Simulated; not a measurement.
# NaFeO2, a composed functional: a self-consistent calculation at fixed positions

Program: an electronic-structure code (development build), plane waves with its own PAW datasets. The cell is a known structure type with other elements put in, then strained and with its atoms displaced. It was generated, and needn't be a real material.

## Input

Lengths are in Å, energies in eV and positions fractional. Keys for the starting density, mixing and convergence are left out.

```yaml
crystal:
  lattice:
    - [3.889801, 0.117763, -0.011062]
    - [0.117763, 3.865191, 0.057227]
    - [-0.009537, 0.049337, 3.115332]
  atoms:
    - { symbol: Na, position: [0.502362, 0.500617, 0.497674] }
    - { symbol: Fe, position: [0.996543, 0.998979, 0.015198], spin: 4.0 }
    - { symbol: O, position: [0.502128, 0.006657, 0.996694] }
    - { symbol: O, position: [0.995513, 0.50138, 0.997325] }
kpoints:
  mp_grid: { grid: [3, 3, 4], shift: [0, 0, 0] }
magnetization:
  spin_polarized: true
scf:
  occupations: { method: fermi_dirac, width: 0.0889 }
hamiltonian:
  pseudopotentials: { kind: paw }
  xc:
    exchange: pbe
    correlation: pbe
    exx: { coeff: 0.189, omega: 0.176 }
basis:
  ecutwfc: 420
```

## Result

The hybrid ran on the mesh above. Its free energy and density were then corrected to a 5×5×6 mesh, by adding the change that a PBE run showed between the two meshes.

- Free energy: -7100.5621 eV per cell, -1775.1405 eV per atom (its zero depends on the PAW datasets)
- Valence electrons: 37
- k-points at the start of the run: 19
- Spin: collinear
- Total spin moment of the cell: about 3.9 μB

Electrons near each atom are the smooth valence density's integral over a sphere (radii in Å: Na 1.40, Fe 1.40, O 0.95). The spheres may overlap, only waves up to 11 Å⁻¹ are summed, and the values aren't ionic charges. The spin moments are the program's own, from other spheres that don't overlap.

| Atom | Electrons | Spin moment, μB |
|---|---|---|
| Na 1 | 8.46 | 0.00 |
| Fe 2 | 15.81 | 3.45 |
| O 3 | 5.66 | 0.16 |
| O 4 | 5.67 | 0.16 |

Long-wave Fourier components of the smooth valence density, as its integral over the cell times exp(-iG·r), in electrons:

| h k l | d, Å | Re | Im |
|---|---|---|---|
| 1 0 0 | 3.884 | 5.17 | 0.60 |
| 0 1 0 | 3.858 | 5.15 | -0.06 |
| 0 0 1 | 3.114 | 13.8 | -1.01 |
| 1 1 0 | 2.825 | 8.60 | 0.35 |
| 1 -1 0 | 2.658 | 8.47 | -0.18 |
| 0 1 1 | 2.461 | 15.9 | -0.92 |
| 1 0 -1 | 2.438 | 15.8 | 1.14 |
| 1 0 1 | 2.421 | 15.7 | -0.58 |
| 0 1 -1 | 2.388 | 15.6 | 0.73 |
| 1 1 1 | 2.111 | -3.21 | -0.57 |
| 1 1 -1 | 2.074 | -3.17 | 1.48 |
| 1 -1 -1 | 2.048 | -3.11 | 1.00 |
| 1 -1 1 | 1.996 | -2.96 | -0.99 |
| 2 0 0 | 1.942 | 19.1 | 0.28 |

This state isn't known to be the ground state.
